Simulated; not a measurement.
# Mg4Te4, HSE06: a self-consistent calculation at fixed positions

Program: an electronic-structure code (development build), plane waves with its own PAW datasets. The cell is a known structure type with other elements put in, then strained and with its atoms displaced. It was generated, and needn't be a real material.

## Input

Lengths are in Å, energies in eV and positions fractional. Keys for the starting density, mixing and convergence are left out.

```yaml
crystal:
  lattice:
    - [3.980646, 0.10527, -0.009879]
    - [1.681228, -11.387193, 0.187282]
    - [0.009884, 0.065497, -3.965271]
  atoms:
    - { symbol: Mg, position: [0.174705, 0.651489, 0.752121] }
    - { symbol: Mg, position: [0.815296, 0.35473, 0.24614] }
    - { symbol: Mg, position: [0.298394, 0.409829, 0.746472] }
    - { symbol: Mg, position: [0.725039, 0.585753, 0.26096] }
    - { symbol: Te, position: [0.927243, 0.145284, 0.764357] }
    - { symbol: Te, position: [0.065702, 0.85666, 0.250084] }
    - { symbol: Te, position: [0.547955, 0.844273, 0.742964] }
    - { symbol: Te, position: [0.436723, 0.141939, 0.273324] }
kpoints:
  mp_grid: { grid: [3, 1, 3], shift: [0, 0, 0] }
magnetization:
  spin_polarized: false
scf:
  occupations: { method: methfessel_paxton, width: 0.011 }
hamiltonian:
  pseudopotentials: { kind: paw }
  xc: hse06
basis:
  ecutwfc: 420
```

## Result

The hybrid ran on the mesh above. Its free energy and density were then corrected to a 5×2×5 mesh, by adding the change that a PBE run showed between the two meshes.

- Free energy: -35630.5254 eV per cell, -4453.8157 eV per atom (its zero depends on the PAW datasets)
- Valence electrons: 104
- k-points at the start of the run: 5
- Spin: not polarised

Electrons near each atom are the smooth valence density's integral over a sphere (radii in Å: Mg 1.40, Te 1.40). The spheres may overlap, only waves up to 11 Å⁻¹ are summed, and the values aren't ionic charges.

| Atom | Electrons |
|---|---|
| Mg 1 | 9.03 |
| Mg 2 | 9.00 |
| Mg 3 | 8.90 |
| Mg 4 | 8.92 |
| Te 5 | 14.27 |
| Te 6 | 14.27 |
| Te 7 | 14.30 |
| Te 8 | 14.27 |

Long-wave Fourier components of the smooth valence density, as its integral over the cell times exp(-iG·r), in electrons:

| h k l | d, Å | Re | Im |
|---|---|---|---|
| 0 1 0 | 11.423 | 9.03 | 0.66 |
| 0 2 0 | 5.712 | -11.4 | -0.20 |
| 0 0 1 | 3.964 | -1.57 | 0.07 |
| 1 0 0 | 3.953 | 2.46 | -0.11 |
| 1 1 0 | 3.883 | 3.85 | -0.99 |
| 0 3 0 | 3.808 | -25.3 | -3.17 |
| 0 1 -1 | 3.784 | 4.43 | 0.30 |
| 0 1 1 | 3.707 | -4.89 | -0.68 |
| 1 -1 0 | 3.604 | -5.50 | -1.60 |
| 1 2 0 | 3.450 | -0.41 | -0.51 |
| 0 2 -1 | 3.308 | -1.59 | 3.38 |
| 0 2 1 | 3.207 | 1.26 | -2.27 |
| 1 -2 0 | 3.082 | -3.64 | 1.33 |
| 1 3 0 | 2.923 | -1.97 | 2.63 |

This state isn't known to be the ground state.
